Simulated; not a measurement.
# Tl2Hg2, PBE: a self-consistent calculation at fixed positions

Program: an electronic-structure code (development build), plane waves with its own PAW datasets. The cell is strained, with displaced atoms. It was generated, and needn't be a real material.

## Input

Lengths are in Å, energies in eV and positions fractional. Keys for the starting density, mixing and convergence are left out.

```yaml
crystal:
  lattice:
    - [3.663143, -0.01464, -3.673512]
    - [-0.008736, 3.6702, 0.005904]
    - [3.678377, -0.002832, 3.688745]
  atoms:
    - { symbol: Tl, position: [0.050774, 0.491953, 0.5119] }
    - { symbol: Tl, position: [0.514747, 0.499319, 0.01031] }
    - { symbol: Hg, position: [0.004952, 0.979427, 0.023521] }
    - { symbol: Hg, position: [0.498024, 0.008868, 0.499708] }
kpoints:
  mp_grid: { grid: [4, 5, 4], shift: [0.5, 0.0, 0.5] }
magnetization:
  spin_polarized: false
scf:
  occupations: { method: gaussian, width: 0.0315 }
  lower_state_search: "off"
hamiltonian:
  pseudopotentials: { kind: paw }
  xc: pbe
basis:
  ecutwfc: 420
```

## Result

- Free energy: -50514.7025 eV per cell, -12628.6756 eV per atom (its zero depends on the PAW datasets)
- Energy extrapolated to zero smearing: -50514.7013 eV per cell
- Valence electrons: 66
- k-points at the start of the run: 40
- Spin: not polarised

Electrons near each atom are the smooth valence density's integral over a sphere (radii in Å: Tl 1.40, Hg 1.40). The spheres may overlap, only waves up to 11 Å⁻¹ are summed, and the values aren't ionic charges.

| Atom | Electrons |
|---|---|
| Tl 1 | 11.29 |
| Tl 2 | 11.28 |
| Hg 3 | 18.59 |
| Hg 4 | 18.60 |

Long-wave Fourier components of the smooth valence density, as its integral over the cell times exp(-iG·r), in electrons:

| h k l | d, Å | Re | Im |
|---|---|---|---|
| 0 0 1 | 5.209 | -0.17 | -2.41 |
| 1 0 0 | 5.188 | -0.48 | -2.99 |
| 1 0 -1 | 3.681 | 12.4 | 4.07 |
| 1 0 1 | 3.671 | 12.7 | 2.12 |
| 0 1 0 | 3.670 | 12.1 | 0.60 |
| 1 -1 0 | 3.004 | 0.31 | -1.04 |
| 0 1 -1 | 3.002 | -0.49 | 4.54 |
| 0 1 1 | 2.999 | 0.03 | 0.69 |
| 1 1 0 | 2.988 | 0.17 | 2.97 |
| 0 0 2 | 2.605 | 32.9 | -4.76 |
| 1 -1 -1 | 2.603 | 33.3 | -1.28 |
| 1 -1 1 | 2.602 | 32.3 | -5.98 |
| 1 1 -1 | 2.595 | 32.9 | 0.92 |
| 2 0 0 | 2.594 | 32.1 | -4.90 |

This state isn't known to be the ground state.
